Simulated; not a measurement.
# La4Sn2Zn10, r2SCAN: a self-consistent calculation at fixed positions

Program: an electronic-structure code (development build), plane waves with its own PAW datasets. The cell is a known structure type with other elements put in, at an estimated volume, with no exact symmetry. It was generated, and needn't be a real material.

## Input

Lengths are in Å, energies in eV and positions fractional. Keys for the starting density, mixing and convergence are left out.

```yaml
crystal:
  lattice:
    - [4.4832343, 0.05355353, 0.0898849]
    - [2.14271859, -8.06916102, 0.24890019]
    - [-0.18165784, 0.22320281, -9.19447643]
  atoms:
    - { symbol: La, position: [0.788911, 0.409158, 0.745005] }
    - { symbol: La, position: [0.174744, 0.594027, 0.245021] }
    - { symbol: La, position: [0.000489, 0.993089, 0.998406] }
    - { symbol: La, position: [0.999638, 0.988179, 0.498739] }
    - { symbol: Sn, position: [0.441807, 0.11798, 0.749479] }
    - { symbol: Sn, position: [0.563831, 0.895743, 0.26054] }
    - { symbol: Zn, position: [0.195665, 0.640259, 0.880435] }
    - { symbol: Zn, position: [0.803131, 0.376234, 0.389462] }
    - { symbol: Zn, position: [0.81686, 0.378256, 0.107576] }
    - { symbol: Zn, position: [0.182748, 0.626195, 0.60616] }
    - { symbol: Zn, position: [0.329945, 0.315878, 0.986479] }
    - { symbol: Zn, position: [0.65361, 0.687477, 0.490556] }
    - { symbol: Zn, position: [0.652759, 0.680698, 0.010002] }
    - { symbol: Zn, position: [0.355189, 0.309407, 0.507391] }
    - { symbol: Zn, position: [0.616919, 0.788842, 0.754458] }
    - { symbol: Zn, position: [0.408409, 0.198163, 0.252913] }
kpoints:
  mp_grid: { grid: [4, 3, 2], shift: [0.0, 0.5, 0.0] }
magnetization:
  spin_polarized: false
scf:
  occupations: { method: fermi_dirac }
  lower_state_search: "off"
hamiltonian:
  pseudopotentials: { kind: paw }
  xc: r2scan
basis:
  ecutwfc: 500
```

## Result

- Free energy: -70400.2629 eV per cell, -4400.0164 eV per atom (its zero depends on the PAW datasets)
- Energy extrapolated to zero smearing: -70400.1480 eV per cell
- Valence electrons: 192
- k-points at the start of the run: 14
- Spin: not polarised

Electrons near each atom are the smooth valence density's integral over a sphere (radii in Å: La 1.40, Sn 1.40, Zn 1.40). The spheres may overlap, only waves up to 11 Å⁻¹ are summed, and the values aren't ionic charges.

| Atom | Electrons |
|---|---|
| La 1 | 8.28 |
| La 2 | 8.27 |
| La 3 | 8.15 |
| La 4 | 8.19 |
| Sn 5 | 12.46 |
| Sn 6 | 12.51 |
| Zn 7 | 11.44 |
| Zn 8 | 11.38 |
| Zn 9 | 11.43 |
| Zn 10 | 11.42 |
| Zn 11 | 11.41 |
| Zn 12 | 11.47 |
| Zn 13 | 11.44 |
| Zn 14 | 11.45 |
| Zn 15 | 11.33 |
| Zn 16 | 11.36 |

Long-wave Fourier components of the smooth valence density, as its integral over the cell times exp(-iG·r), in electrons:

| h k l | d, Å | Re | Im |
|---|---|---|---|
| 0 0 1 | 9.180 | -1.34 | 0.56 |
| 0 1 0 | 8.087 | -20.3 | 1.50 |
| 0 1 -1 | 6.225 | 13.0 | 1.26 |
| 0 1 1 | 5.923 | -14.5 | -1.06 |
| 0 0 2 | 4.590 | 5.38 | 2.74 |
| 1 0 0 | 4.346 | -25.5 | 1.93 |
| 1 1 0 | 4.289 | -25.6 | 1.82 |
| 0 1 -2 | 4.081 | -18.0 | -1.92 |
| 0 2 0 | 4.043 | -24.5 | -0.70 |
| 1 0 -1 | 3.968 | -8.20 | -0.76 |
| 1 1 -1 | 3.966 | 8.24 | -4.16 |
| 0 1 2 | 3.909 | -20.1 | 2.75 |
| 1 0 1 | 3.889 | 11.8 | -1.33 |
| 1 1 1 | 3.810 | -7.92 | -0.43 |

This state isn't known to be the ground state.
